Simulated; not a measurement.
# Mn2Br6Sb2, PBE: a self-consistent calculation at fixed positions

Program: an electronic-structure code (development build), plane waves with its own PAW datasets. The cell is a known structure type with other elements put in, then strained and with its atoms displaced. It was generated, and needn't be a real material.

## Input

Lengths are in Å, energies in eV and positions fractional. Keys for the starting density, mixing and convergence are left out.

```yaml
crystal:
  lattice:
    - [3.705572, 6.404143, 0.02496]
    - [-3.674281, 6.386077, 0.00285]
    - [0.01892, 0.01374, 6.314032]
  atoms:
    - { symbol: Mn, position: [0.992665, 0.00433, 0.993258] }
    - { symbol: Mn, position: [0.996155, 0.006397, 0.501025] }
    - { symbol: Br, position: [0.158844, 0.155007, 0.24305] }
    - { symbol: Br, position: [0.846665, 0.308519, 0.747638] }
    - { symbol: Br, position: [0.691874, 0.152781, 0.256498] }
    - { symbol: Br, position: [0.849174, 0.841822, 0.749503] }
    - { symbol: Br, position: [0.145476, 0.700497, 0.256216] }
    - { symbol: Br, position: [0.312393, 0.843137, 0.755958] }
    - { symbol: Sb, position: [0.331322, 0.339524, 0.751458] }
    - { symbol: Sb, position: [0.671774, 0.661704, 0.246898] }
kpoints:
  mp_grid: { grid: [3, 3, 3], shift: [0.0, 0.0, 0.0] }
magnetization:
  spin_polarized: false
scf:
  occupations: { method: fermi_dirac }
  lower_state_search: "off"
hamiltonian:
  pseudopotentials: { kind: paw }
  xc: pbe
basis:
  ecutwfc: 420
```

## Result

- Free energy: -37463.8154 eV per cell, -3746.3815 eV per atom (its zero depends on the PAW datasets)
- Energy extrapolated to zero smearing: -37463.4884 eV per cell
- Valence electrons: 102
- k-points at the start of the run: 14
- Spin: not polarised

Electrons near each atom are the smooth valence density's integral over a sphere (radii in Å: Mn 1.40, Br 1.40, Sb 1.40). The spheres may overlap, only waves up to 11 Å⁻¹ are summed, and the values aren't ionic charges.

| Atom | Electrons |
|---|---|
| Mn 1 | 14.39 |
| Mn 2 | 14.41 |
| Br 3 | 6.01 |
| Br 4 | 6.05 |
| Br 5 | 6.04 |
| Br 6 | 6.03 |
| Br 7 | 6.04 |
| Br 8 | 6.02 |
| Sb 9 | 12.71 |
| Sb 10 | 12.71 |

Long-wave Fourier components of the smooth valence density, as its integral over the cell times exp(-iG·r), in electrons:

| h k l | d, Å | Re | Im |
|---|---|---|---|
| 1 0 0 | 6.405 | 23.7 | 1.12 |
| 1 1 0 | 6.395 | 23.1 | 0.24 |
| 0 1 0 | 6.379 | 22.4 | -0.60 |
| 0 0 1 | 6.314 | 0.26 | 0.67 |
| 1 0 1 | 4.513 | 13.1 | 0.24 |
| 1 1 1 | 4.503 | -13.4 | 0.72 |
| 0 1 -1 | 4.494 | -12.6 | 0.16 |
| 1 1 -1 | 4.483 | 12.6 | -1.25 |
| 0 1 1 | 4.481 | 12.5 | 0.39 |
| 1 0 -1 | 4.480 | -13.5 | -0.36 |
| 2 1 0 | 3.699 | 36.1 | 0.95 |
| 1 -1 0 | 3.690 | 36.2 | 1.02 |
| 1 2 0 | 3.684 | 36.1 | -0.73 |
| 2 0 0 | 3.203 | 2.72 | 1.85 |

This state isn't known to be the ground state.
